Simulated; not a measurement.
# S3Sb2, PBE: a self-consistent calculation at fixed positions

Program: an electronic-structure code (development build), plane waves with its own PAW datasets. The cell is a known structure type with other elements put in, at an estimated volume. It was generated, and needn't be a real material.

## Input

Lengths are in Å, energies in eV and positions fractional. Keys for the starting density, mixing and convergence are left out.

```yaml
crystal:
  lattice:
    - [0.783113, -3.671649, 0.0]
    - [0.783113, -1.752308, -3.226519]
    - [8.215768, 3.671649, 0.0]
  atoms:
    - { symbol: S, position: [0.412, 0.794, 0.618] }
    - { symbol: S, position: [0.588, 0.206, 0.382] }
    - { symbol: S, position: [0.0, 0.0, 0.0] }
    - { symbol: Sb, position: [0.798, 0.601, 0.197] }
    - { symbol: Sb, position: [0.202, 0.399, 0.803] }
kpoints:
  mp_grid: { grid: [6, 6, 2], shift: [0.5, 0.0, 0.5] }
magnetization:
  spin_polarized: false
scf:
  occupations: { method: fermi_dirac }
  lower_state_search: "off"
hamiltonian:
  pseudopotentials: { kind: paw }
  xc: pbe
basis:
  ecutwfc: 420
```

## Result

- Free energy: -15675.5701 eV per cell, -3135.1140 eV per atom (its zero depends on the PAW datasets)
- Energy extrapolated to zero smearing: -15675.5668 eV per cell
- Valence electrons: 48
- k-points at the start of the run: 21
- Spin: not polarised

Electrons near each atom are the smooth valence density's integral over a sphere (radii in Å: S 1.32, Sb 1.40). The spheres may overlap, only waves up to 11 Å⁻¹ are summed, and the values aren't ionic charges.

| Atom | Electrons |
|---|---|
| S 1 | 5.20 |
| S 2 | 5.20 |
| S 3 | 5.39 |
| Sb 4 | 12.97 |
| Sb 5 | 12.97 |

Long-wave Fourier components of the smooth valence density, as its integral over the cell times exp(-iG·r), in electrons:

| h k l | d, Å | Re | Im |
|---|---|---|---|
| 0 0 1 | 8.734 | 6.42 | 0.00 |
| 0 0 2 | 4.367 | -12.8 | 0.00 |
| 0 1 0 | 3.227 | -10.5 | 0.00 |
| 1 1 0 | 3.227 | -10.5 | 0.00 |
| 1 0 -1 | 3.227 | -10.5 | 0.00 |
| 0 1 1 | 3.155 | 3.44 | 0.00 |
| 1 1 -1 | 3.155 | 3.44 | 0.00 |
| 1 0 0 | 3.155 | 3.44 | 0.00 |
| 0 1 -1 | 2.912 | -9.43 | 0.00 |
| 1 1 1 | 2.912 | -9.43 | 0.00 |
| 1 0 -2 | 2.912 | -9.41 | 0.00 |
| 0 0 3 | 2.911 | -8.87 | 0.00 |
| 0 1 2 | 2.763 | 23.1 | 0.00 |
| 1 0 1 | 2.763 | 23.1 | 0.00 |

This state isn't known to be the ground state.
